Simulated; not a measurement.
# Ir3ScB, a composed functional: a self-consistent calculation at fixed positions

Program: an electronic-structure code (development build), plane waves with its own PAW datasets. The cell is strained, with displaced atoms. It was generated, and needn't be a real material.

## Input

Lengths are in Å, energies in eV and positions fractional. Keys for the starting density, mixing and convergence are left out.

```yaml
crystal:
  lattice:
    - [3.915501, -0.02436, 0.037196]
    - [-0.02436, 4.044467, 0.013826]
    - [0.037196, 0.013826, 4.026921]
  atoms:
    - { symbol: Ir, position: [0.021857, 0.485508, 0.428331] }
    - { symbol: Ir, position: [0.488539, 0.001812, 0.448229] }
    - { symbol: Ir, position: [0.531355, 0.530887, 0.0432] }
    - { symbol: Sc, position: [0.997136, 0.955853, 0.009331] }
    - { symbol: B, position: [0.502828, 0.482059, 0.469212] }
kpoints:
  mp_grid: { grid: [3, 3, 3], shift: [0, 0, 0] }
magnetization:
  spin_polarized: false
scf:
  occupations: { method: gaussian, width: 0.061 }
hamiltonian:
  pseudopotentials: { kind: paw }
  xc:
    exchange: hjs_pbesol
    correlation: pbesol
    exx: { coeff: 0.197, omega: 0.199 }
basis:
  ecutwfc: 420
```

## Result

The hybrid ran on the mesh above. Its free energy and density were then corrected to a 5×5×5 mesh, by adding the change that a PBEsol run showed between the two meshes.

- Free energy: -37754.7097 eV per cell, -7550.9419 eV per atom (its zero depends on the PAW datasets)
- Valence electrons: 65
- k-points at the start of the run: 14
- Spin: not polarised

Electrons near each atom are the smooth valence density's integral over a sphere (radii in Å: Ir 1.40, Sc 1.40, B 1.15). The spheres may overlap, only waves up to 11 Å⁻¹ are summed, and the values aren't ionic charges.

| Atom | Electrons |
|---|---|
| Ir 1 | 16.77 |
| Ir 2 | 16.60 |
| Ir 3 | 16.91 |
| Sc 4 | 10.06 |
| B 5 | 4.88 |

Long-wave Fourier components of the smooth valence density, as its integral over the cell times exp(-iG·r), in electrons:

| h k l | d, Å | Re | Im |
|---|---|---|---|
| 0 1 0 | 4.044 | -6.60 | 3.09 |
| 0 0 1 | 4.026 | -5.12 | -13.7 |
| 1 0 0 | 3.915 | -6.30 | 0.00 |
| 0 1 1 | 2.863 | -2.23 | 8.02 |
| 0 1 -1 | 2.843 | -2.54 | 0.99 |
| 1 0 1 | 2.833 | -1.42 | 5.02 |
| 1 -1 0 | 2.830 | -2.06 | -0.40 |
| 1 1 0 | 2.796 | -3.06 | -1.77 |
| 1 0 -1 | 2.781 | -0.86 | 2.31 |
| 1 -1 1 | 2.325 | 24.5 | 0.85 |
| 1 1 1 | 2.316 | 22.9 | 1.85 |
| 1 -1 -1 | 2.306 | 23.4 | -4.91 |
| 1 1 -1 | 2.277 | 23.6 | -4.28 |
| 0 2 0 | 2.022 | 20.9 | 1.02 |

This state isn't known to be the ground state.
